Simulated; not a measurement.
# Hg2Re2O10P2, LDA: a self-consistent calculation at fixed positions

Program: an electronic-structure code (development build), plane waves with its own PAW datasets. The cell is a known structure type with other elements put in, at an estimated volume. It was generated, and needn't be a real material.

## Input

Lengths are in Å, energies in eV and positions fractional. Keys for the starting density, mixing and convergence are left out.

```yaml
crystal:
  lattice:
    - [3.829556, 5.50667, 0.0]
    - [-3.632631, 5.50667, 0.0]
    - [-1.837487, -0.542256, 4.825479]
  atoms:
    - { symbol: Hg, position: [0.9552, 0.275, 0.8972] }
    - { symbol: Hg, position: [0.0448, 0.725, 0.1028] }
    - { symbol: Re, position: [0.725, 0.1388, 0.323] }
    - { symbol: Re, position: [0.275, 0.8612, 0.677] }
    - { symbol: O, position: [0.926, 0.003, 0.7331] }
    - { symbol: O, position: [0.074, 0.997, 0.2669] }
    - { symbol: P, position: [0.3761, 0.3219, 0.6492] }
    - { symbol: P, position: [0.6239, 0.6781, 0.3508] }
    - { symbol: O, position: [0.236, 0.555, 0.614] }
    - { symbol: O, position: [0.764, 0.445, 0.386] }
    - { symbol: O, position: [0.2954, 0.1625, 0.757] }
    - { symbol: O, position: [0.7046, 0.8375, 0.243] }
    - { symbol: O, position: [0.458, 0.25, 0.399] }
    - { symbol: O, position: [0.542, 0.75, 0.601] }
    - { symbol: O, position: [0.5919, 0.2893, 0.9002] }
    - { symbol: O, position: [0.4081, 0.7107, 0.0998] }
kpoints:
  mp_grid: { grid: [3, 3, 4], shift: [0.5, 0.0, 0.0] }
magnetization:
  spin_polarized: false
scf:
  occupations: { method: fermi_dirac, width: 0.016 }
  lower_state_search: "off"
hamiltonian:
  pseudopotentials: { kind: paw }
  xc: lda
basis:
  ecutwfc: 420
```

## Result

- Free energy: -55256.3187 eV per cell, -3453.5199 eV per atom (its zero depends on the PAW datasets)
- Energy extrapolated to zero smearing: -55256.3114 eV per cell
- Valence electrons: 140
- k-points at the start of the run: 19
- Spin: not polarised

Electrons near each atom are the smooth valence density's integral over a sphere (radii in Å: Hg 1.40, Re 1.40, O 0.95, P 1.39). The spheres may overlap, only waves up to 11 Å⁻¹ are summed, and the values aren't ionic charges.

| Atom | Electrons |
|---|---|
| Hg 1 | 18.64 |
| Hg 2 | 18.64 |
| Re 3 | 13.87 |
| Re 4 | 13.87 |
| O 5 | 5.64 |
| O 6 | 5.64 |
| P 7 | 10.23 |
| P 8 | 10.23 |
| O 9 | 5.98 |
| O 10 | 5.98 |
| O 11 | 5.93 |
| O 12 | 5.93 |
| O 13 | 5.90 |
| O 14 | 5.90 |
| O 15 | 5.87 |
| O 16 | 5.87 |

Long-wave Fourier components of the smooth valence density, as its integral over the cell times exp(-iG·r), in electrons:

| h k l | d, Å | Re | Im |
|---|---|---|---|
| 0 1 0 | 5.946 | 11.1 | 0.00 |
| 1 0 0 | 5.823 | 12.2 | 0.00 |
| 1 1 0 | 5.472 | 25.1 | 0.00 |
| 0 0 1 | 4.825 | 3.86 | 0.00 |
| 1 0 -1 | 4.604 | 2.78 | 0.00 |
| 0 1 1 | 4.287 | 9.99 | 0.00 |
| 1 1 -1 | 3.838 | -18.5 | 0.00 |
| 1 -1 0 | 3.489 | -13.7 | 0.00 |
| 1 -1 -1 | 3.470 | 1.88 | 0.00 |
| 1 1 1 | 3.434 | 22.3 | 0.00 |
| 0 1 -1 | 3.370 | -16.3 | 0.00 |
| 1 2 0 | 3.264 | 4.17 | 0.00 |
| 2 1 0 | 3.203 | 9.23 | 0.00 |
| 1 0 1 | 3.199 | 41.2 | 0.00 |

This state isn't known to be the ground state.
